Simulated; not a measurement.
# Pb2Ti2O6, r2SCAN: a self-consistent calculation at fixed positions

Program: an electronic-structure code (development build), plane waves with its own PAW datasets. The cell matches entry 2107526 of the Crystallography Open Database, at 0.999 times its volume per atom.

## Input

Lengths are in Å, energies in eV and positions fractional. Keys for the starting density, mixing and convergence are left out.

```yaml
crystal:
  lattice:
    - [3.94250088, 0.0, 4.0390764]
    - [0.0, 3.94250088, 0.0]
    - [3.94250088, 0.0, -4.0390764]
  atoms:
    - { symbol: Pb, position: [0.0, 0.0, 0.0] }
    - { symbol: Pb, position: [0.5, 0.0, 0.5] }
    - { symbol: Ti, position: [0.0125, 0.5, 0.4875] }
    - { symbol: Ti, position: [0.5125, 0.5, 0.9875] }
    - { symbol: O, position: [0.286, 0.5, 0.214] }
    - { symbol: O, position: [0.786, 0.5, 0.714] }
    - { symbol: O, position: [0.036, 0.0, 0.464] }
    - { symbol: O, position: [0.536, 0.0, 0.964] }
    - { symbol: O, position: [0.286, 0.5, 0.714] }
    - { symbol: O, position: [0.786, 0.5, 0.214] }
kpoints:
  mp_grid: { grid: [3, 5, 3], shift: [0.0, 0.0, 0.0] }
magnetization:
  spin_polarized: false
scf:
  occupations: { method: gaussian, width: 0.021 }
hamiltonian:
  pseudopotentials: { kind: paw }
  xc: r2scan
basis:
  ecutwfc: 500
```

## Result

- Free energy: -32271.6589 eV per cell, -3227.1659 eV per atom (its zero depends on the PAW datasets)
- Energy extrapolated to zero smearing: -32271.6589 eV per cell
- Valence electrons: 88
- k-points at the start of the run: 12
- Spin: not polarised

Electrons near each atom are the smooth valence density's integral over a sphere (radii in Å: Pb 1.40, Ti 1.40, O 0.95). The spheres may overlap, only waves up to 11 Å⁻¹ are summed, and the values aren't ionic charges.

| Atom | Electrons |
|---|---|
| Pb 1 | 11.78 |
| Pb 2 | 11.78 |
| Ti 3 | 11.85 |
| Ti 4 | 11.85 |
| O 5 | 5.72 |
| O 6 | 5.72 |
| O 7 | 5.73 |
| O 8 | 5.73 |
| O 9 | 5.73 |
| O 10 | 5.73 |

Long-wave Fourier components of the smooth valence density, as its integral over the cell times exp(-iG·r), in electrons:

| h k l | d, Å | Re | Im |
|---|---|---|---|
| 1 0 -1 | 4.039 | -7.47 | 7.13 |
| 0 1 0 | 3.942 | -8.68 | 0.00 |
| 1 0 1 | 3.942 | -8.68 | 0.00 |
| 2 0 0 | 2.821 | 19.6 | 1.67 |
| 1 1 -1 | 2.821 | 19.6 | 1.67 |
| 1 -1 -1 | 2.821 | 19.6 | 1.67 |
| 0 0 2 | 2.821 | 19.6 | -1.67 |
| 1 1 1 | 2.788 | 18.6 | 0.00 |
| 1 -1 1 | 2.788 | 18.6 | 0.00 |
| 2 1 0 | 2.294 | 19.2 | -7.83 |
| 2 -1 0 | 2.294 | 19.2 | -7.83 |
| 0 1 2 | 2.294 | 19.2 | 7.83 |
| 0 1 -2 | 2.294 | 19.2 | -7.83 |
| 2 0 -2 | 2.019 | 29.3 | -17.6 |

This state isn't known to be the ground state.
